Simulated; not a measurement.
# Ge4Ir4Sm4, r2SCAN: a self-consistent calculation at fixed positions

Program: an electronic-structure code (development build), plane waves with its own PAW datasets. The cell is a known structure type with other elements put in, then strained and with its atoms displaced. It was generated, and needn't be a real material.

## Input

Lengths are in Å, energies in eV and positions fractional. Keys for the starting density, mixing and convergence are left out.

```yaml
crystal:
  lattice:
    - [6.885967, 0.015223, 0.008098]
    - [0.009416, 4.35798, -0.042225]
    - [0.008671, -0.073104, 7.574183]
  atoms:
    - { symbol: Ge, position: [0.292403, 0.263349, 0.440045] }
    - { symbol: Ge, position: [0.13932, 0.723579, 0.924247] }
    - { symbol: Ge, position: [0.807893, 0.253332, 0.090496] }
    - { symbol: Ge, position: [0.693309, 0.714901, 0.584339] }
    - { symbol: Ir, position: [0.715444, 0.243467, 0.400852] }
    - { symbol: Ir, position: [0.825025, 0.756548, 0.8868] }
    - { symbol: Ir, position: [0.228091, 0.318501, 0.072952] }
    - { symbol: Ir, position: [0.29451, 0.779158, 0.581675] }
    - { symbol: Sm, position: [0.996971, 0.219137, 0.67931] }
    - { symbol: Sm, position: [0.491058, 0.732171, 0.222987] }
    - { symbol: Sm, position: [0.464234, 0.193793, 0.822233] }
    - { symbol: Sm, position: [0.004772, 0.769598, 0.307743] }
kpoints:
  mp_grid: { grid: [3, 4, 3], shift: [0.0, 0.5, 0.5] }
magnetization:
  spin_polarized: false
scf:
  occupations: { method: fermi_dirac }
  lower_state_search: standard
hamiltonian:
  pseudopotentials: { kind: paw }
  xc: r2scan
basis:
  ecutwfc: 500
```

## Result

- Free energy: -98026.8659 eV per cell, -8168.9055 eV per atom (its zero depends on the PAW datasets)
- Energy extrapolated to zero smearing: -98026.5136 eV per cell
- Valence electrons: 188
- k-points at the start of the run: 18
- Spin: not polarised

Electrons near each atom are the smooth valence density's integral over a sphere (radii in Å: Ge 1.40, Ir 1.40, Sm 1.40). The spheres may overlap, only waves up to 11 Å⁻¹ are summed, and the values aren't ionic charges.

| Atom | Electrons |
|---|---|
| Ge 1 | 13.38 |
| Ge 2 | 13.83 |
| Ge 3 | 13.14 |
| Ge 4 | 13.28 |
| Ir 5 | 16.16 |
| Ir 6 | 16.32 |
| Ir 7 | 16.32 |
| Ir 8 | 16.24 |
| Sm 9 | 13.94 |
| Sm 10 | 13.85 |
| Sm 11 | 13.93 |
| Sm 12 | 13.87 |

Long-wave Fourier components of the smooth valence density, as its integral over the cell times exp(-iG·r), in electrons:

| h k l | d, Å | Re | Im |
|---|---|---|---|
| 0 0 1 | 7.573 | -3.81 | 0.91 |
| 1 0 0 | 6.886 | 6.87 | -3.55 |
| 1 0 1 | 5.101 | 14.1 | 3.09 |
| 1 0 -1 | 5.089 | 10.3 | -5.81 |
| 0 1 0 | 4.357 | -1.30 | 1.31 |
| 0 1 -1 | 3.809 | 2.07 | -8.79 |
| 0 0 2 | 3.787 | 12.4 | 4.07 |
| 0 1 1 | 3.746 | -12.8 | 5.07 |
| 1 1 0 | 3.689 | -1.88 | 7.59 |
| 1 -1 0 | 3.675 | 1.19 | -1.87 |
| 2 0 0 | 3.443 | -25.9 | 7.75 |
| 1 1 -1 | 3.337 | -8.28 | 28.7 |
| 1 -1 1 | 3.329 | 6.14 | 3.09 |
| 1 0 2 | 3.321 | -3.02 | -6.23 |

This state isn't known to be the ground state.
